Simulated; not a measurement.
# La2Ni2F2P2, r2SCAN: a self-consistent calculation at fixed positions

Program: an electronic-structure code (development build), plane waves with its own PAW datasets. The cell is a known structure type with other elements put in, at an estimated volume. It was generated, and needn't be a real material.

## Input

Lengths are in Å, energies in eV and positions fractional. Keys for the starting density, mixing and convergence are left out.

```yaml
crystal:
  lattice:
    - [4.070653, 0.0, 0.0]
    - [0.0, 4.070653, 0.0]
    - [0.0, 0.0, 8.149154]
  atoms:
    - { symbol: La, position: [0.25, 0.25, 0.1531] }
    - { symbol: La, position: [0.75, 0.75, 0.8469] }
    - { symbol: Ni, position: [0.75, 0.25, 0.5] }
    - { symbol: Ni, position: [0.25, 0.75, 0.5] }
    - { symbol: F, position: [0.75, 0.25, 0.0] }
    - { symbol: F, position: [0.25, 0.75, 0.0] }
    - { symbol: P, position: [0.25, 0.25, 0.626] }
    - { symbol: P, position: [0.75, 0.75, 0.374] }
kpoints:
  mp_grid: { grid: [5, 5, 3], shift: [0.0, 0.0, 0.0] }
magnetization:
  spin_polarized: false
scf:
  occupations: { method: fermi_dirac }
  lower_state_search: "off"
hamiltonian:
  pseudopotentials: { kind: paw }
  xc: r2scan
basis:
  ecutwfc: 500
```

## Result

- Free energy: -27368.0384 eV per cell, -3421.0048 eV per atom (its zero depends on the PAW datasets)
- Energy extrapolated to zero smearing: -27367.9686 eV per cell
- Valence electrons: 82
- k-points at the start of the run: 12
- Spin: not polarised

Electrons near each atom are the smooth valence density's integral over a sphere (radii in Å: La 1.40, Ni 1.38, F 0.96, P 1.39). The spheres may overlap, only waves up to 11 Å⁻¹ are summed, and the values aren't ionic charges.

| Atom | Electrons |
|---|---|
| La 1 | 8.20 |
| La 2 | 8.20 |
| Ni 3 | 17.95 |
| Ni 4 | 17.95 |
| F 5 | 6.82 |
| F 6 | 6.82 |
| P 7 | 4.73 |
| P 8 | 4.73 |

Long-wave Fourier components of the smooth valence density, as its integral over the cell times exp(-iG·r), in electrons:

| h k l | d, Å | Re | Im |
|---|---|---|---|
| 0 0 1 | 8.149 | -16.7 | 0.00 |
| 0 0 2 | 4.075 | 38.3 | 0.00 |
| 0 1 1 | 3.642 | -5.00 | 0.00 |
| 0 1 -1 | 3.642 | 5.00 | 0.00 |
| 1 0 1 | 3.642 | -5.00 | 0.00 |
| 1 0 -1 | 3.642 | 5.00 | 0.00 |
| 0 1 2 | 2.880 | -10.1 | 0.00 |
| 0 1 -2 | 2.880 | 10.1 | 0.00 |
| 1 0 2 | 2.880 | -10.1 | 0.00 |
| 1 0 -2 | 2.880 | 10.1 | 0.00 |
| 1 1 0 | 2.878 | 26.8 | 0.00 |
| 1 -1 0 | 2.878 | -26.8 | 0.00 |
| 0 0 3 | 2.716 | -19.9 | 0.00 |
| 1 1 1 | 2.714 | -17.6 | 0.00 |

This state isn't known to be the ground state.
